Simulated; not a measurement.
# NiSnF6, BLYP with spin-orbit coupling: a self-consistent calculation at fixed positions

Program: an electronic-structure code (development build), plane waves with its own PAW datasets. The cell matches entry 1537436 of the Crystallography Open Database, at 1.012 times its volume per atom.

## Input

Lengths are in Å, energies in eV and positions fractional. Keys for the starting density, mixing and convergence are left out.

```yaml
crystal:
  lattice:
    - [2.586306, 4.479611, 0.0]
    - [-2.586306, 4.479611, 0.0]
    - [-2.586306, 1.4932, 4.606025]
  atoms:
    - { symbol: Ni, position: [0.5, 0.0, 0.5], spin: 2, spin_axis: [-0.47114, 0.27201, 0.83907] }
    - { symbol: Sn, position: [0.0, 0.0, 0.0] }
    - { symbol: F, position: [0.421, 0.56, 0.249] }
    - { symbol: F, position: [0.019, 0.172, 0.249] }
    - { symbol: F, position: [0.809, 0.77, 0.249] }
    - { symbol: F, position: [0.579, 0.44, 0.751] }
    - { symbol: F, position: [0.981, 0.828, 0.751] }
    - { symbol: F, position: [0.191, 0.23, 0.751] }
kpoints:
  mp_grid: { grid: [4, 5, 4], shift: [0.5, 0.5, 0.0] }
magnetization:
  noncollinear: true
  spin_orbit: true
scf:
  occupations: { method: cold, width: 0.0292 }
hamiltonian:
  pseudopotentials: { kind: paw_fr }
  xc: blyp
basis:
  ecutwfc: 420
```

## Result

- Free energy: -16755.2353 eV per cell, -2094.4044 eV per atom (its zero depends on the PAW datasets)
- Energy extrapolated to zero smearing: -16755.2353 eV per cell
- Valence electrons: 74
- k-points at the start of the run: 40
- Spin: spinor wavefunctions
- Total spin moment of the cell: about (-0.9, 0.5, 1.7) μB

Electrons near each atom are the smooth valence density's integral over a sphere (radii in Å: Ni 1.38, Sn 1.40, F 0.96). The spheres may overlap, only waves up to 11 Å⁻¹ are summed, and the values aren't ionic charges. The spin moments are the program's own, under a smooth weight round each atom that overlaps its neighbours', so an atom can show some of a neighbour's spin and they needn't add up to the total.

| Atom | Electrons | Spin moment (x, y, z), μB |
|---|---|---|
| Ni 1 | 16.47 | -0.78, 0.45, 1.39 |
| Sn 2 | 12.94 | -0.01, 0.00, 0.01 |
| F 3 | 6.69 | -0.03, 0.01, 0.05 |
| F 4 | 6.69 | -0.03, 0.01, 0.05 |
| F 5 | 6.69 | -0.03, 0.01, 0.05 |
| F 6 | 6.69 | -0.03, 0.01, 0.05 |
| F 7 | 6.69 | -0.03, 0.01, 0.05 |
| F 8 | 6.69 | -0.03, 0.01, 0.05 |

Long-wave Fourier components of the smooth valence density, as its integral over the cell times exp(-iG·r), in electrons:

| h k l | d, Å | Re | Im |
|---|---|---|---|
| 0 0 1 | 4.606 | -4.73 | 0.00 |
| 0 1 1 | 4.261 | 0.91 | 0.00 |
| 1 0 0 | 4.261 | 0.91 | 0.00 |
| 1 1 0 | 4.261 | 0.91 | 0.00 |
| 1 0 -1 | 3.759 | 19.7 | 0.00 |
| 0 1 0 | 3.759 | 19.7 | 0.00 |
| 1 1 1 | 3.759 | 19.7 | 0.00 |
| 1 1 -1 | 2.736 | 23.7 | 0.00 |
| 0 1 2 | 2.736 | 23.7 | 0.00 |
| 1 0 1 | 2.736 | 23.7 | 0.00 |
| 1 -1 -1 | 2.586 | 6.22 | 0.00 |
| 1 2 1 | 2.586 | 6.22 | 0.00 |
| 2 1 0 | 2.586 | 6.23 | 0.00 |
| 1 0 -2 | 2.352 | -9.84 | 0.00 |

This state isn't known to be the ground state.
